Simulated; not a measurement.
# Ca2Ti2O8, r2SCAN: a self-consistent calculation at fixed positions

Program: an electronic-structure code (development build), plane waves with its own PAW datasets. The cell is a known structure type with other elements put in, at an estimated volume. It was generated, and needn't be a real material.

## Input

Lengths are in Å, energies in eV and positions fractional. Keys for the starting density, mixing and convergence are left out.

```yaml
crystal:
  lattice:
    - [0.0, 5.247362, 0.0]
    - [5.247362, 0.0, 0.0]
    - [2.623681, 2.623681, -5.69169]
  atoms:
    - { symbol: Ca, position: [0.875, 0.625, 0.75] }
    - { symbol: Ca, position: [0.125, 0.375, 0.25] }
    - { symbol: Ti, position: [0.375, 0.125, 0.75] }
    - { symbol: Ti, position: [0.625, 0.875, 0.25] }
    - { symbol: O, position: [0.2197, 0.3647, 0.5682] }
    - { symbol: O, position: [0.8647, 0.2121, 0.0682] }
    - { symbol: O, position: [0.7121, 0.0671, 0.5682] }
    - { symbol: O, position: [0.5671, 0.7197, 0.0682] }
    - { symbol: O, position: [0.7803, 0.6353, 0.4318] }
    - { symbol: O, position: [0.1353, 0.7879, 0.9318] }
    - { symbol: O, position: [0.2879, 0.9329, 0.4318] }
    - { symbol: O, position: [0.4329, 0.2803, 0.9318] }
kpoints:
  mp_grid: { grid: [4, 4, 3], shift: [0.0, 0.0, 0.5] }
magnetization:
  spin_polarized: false
scf:
  occupations: { method: fermi_dirac, width: 0.1454 }
  lower_state_search: "off"
hamiltonian:
  pseudopotentials: { kind: paw }
  xc: r2scan
basis:
  ecutwfc: 500
```

## Result

- Free energy: -13208.4112 eV per cell, -1100.7009 eV per atom (its zero depends on the PAW datasets)
- Energy extrapolated to zero smearing: -13208.0150 eV per cell
- Valence electrons: 92
- k-points at the start of the run: 26
- Spin: not polarised

Electrons near each atom are the smooth valence density's integral over a sphere (radii in Å: Ca 1.40, Ti 1.40, O 0.95). The spheres may overlap, only waves up to 11 Å⁻¹ are summed, and the values aren't ionic charges.

| Atom | Electrons |
|---|---|
| Ca 1 | 8.50 |
| Ca 2 | 8.50 |
| Ti 3 | 12.33 |
| Ti 4 | 12.33 |
| O 5 | 5.60 |
| O 6 | 5.60 |
| O 7 | 5.60 |
| O 8 | 5.60 |
| O 9 | 5.60 |
| O 10 | 5.60 |
| O 11 | 5.60 |
| O 12 | 5.60 |

Long-wave Fourier components of the smooth valence density, as its integral over the cell times exp(-iG·r), in electrons:

| h k l | d, Å | Re | Im |
|---|---|---|---|
| 0 1 0 | 4.765 | 5.77 | 0.00 |
| 0 1 1 | 4.765 | 5.77 | 0.00 |
| 1 0 0 | 4.765 | -5.77 | 0.00 |
| 1 0 1 | 4.765 | 5.77 | 0.00 |
| 1 1 0 | 3.108 | -26.5 | 0.00 |
| 1 1 2 | 3.108 | 26.5 | 0.00 |
| 1 -1 1 | 3.108 | 26.5 | 0.00 |
| 1 -1 -1 | 3.108 | -26.5 | 0.00 |
| 0 1 2 | 3.075 | -8.34 | 0.00 |
| 0 1 -1 | 3.075 | -8.34 | 0.00 |
| 1 0 2 | 3.075 | 8.34 | 0.00 |
| 1 0 -1 | 3.075 | -8.34 | 0.00 |
| 0 0 2 | 2.846 | -1.96 | 0.00 |
| 0 2 1 | 2.624 | 1.99 | 0.00 |

This state isn't known to be the ground state.
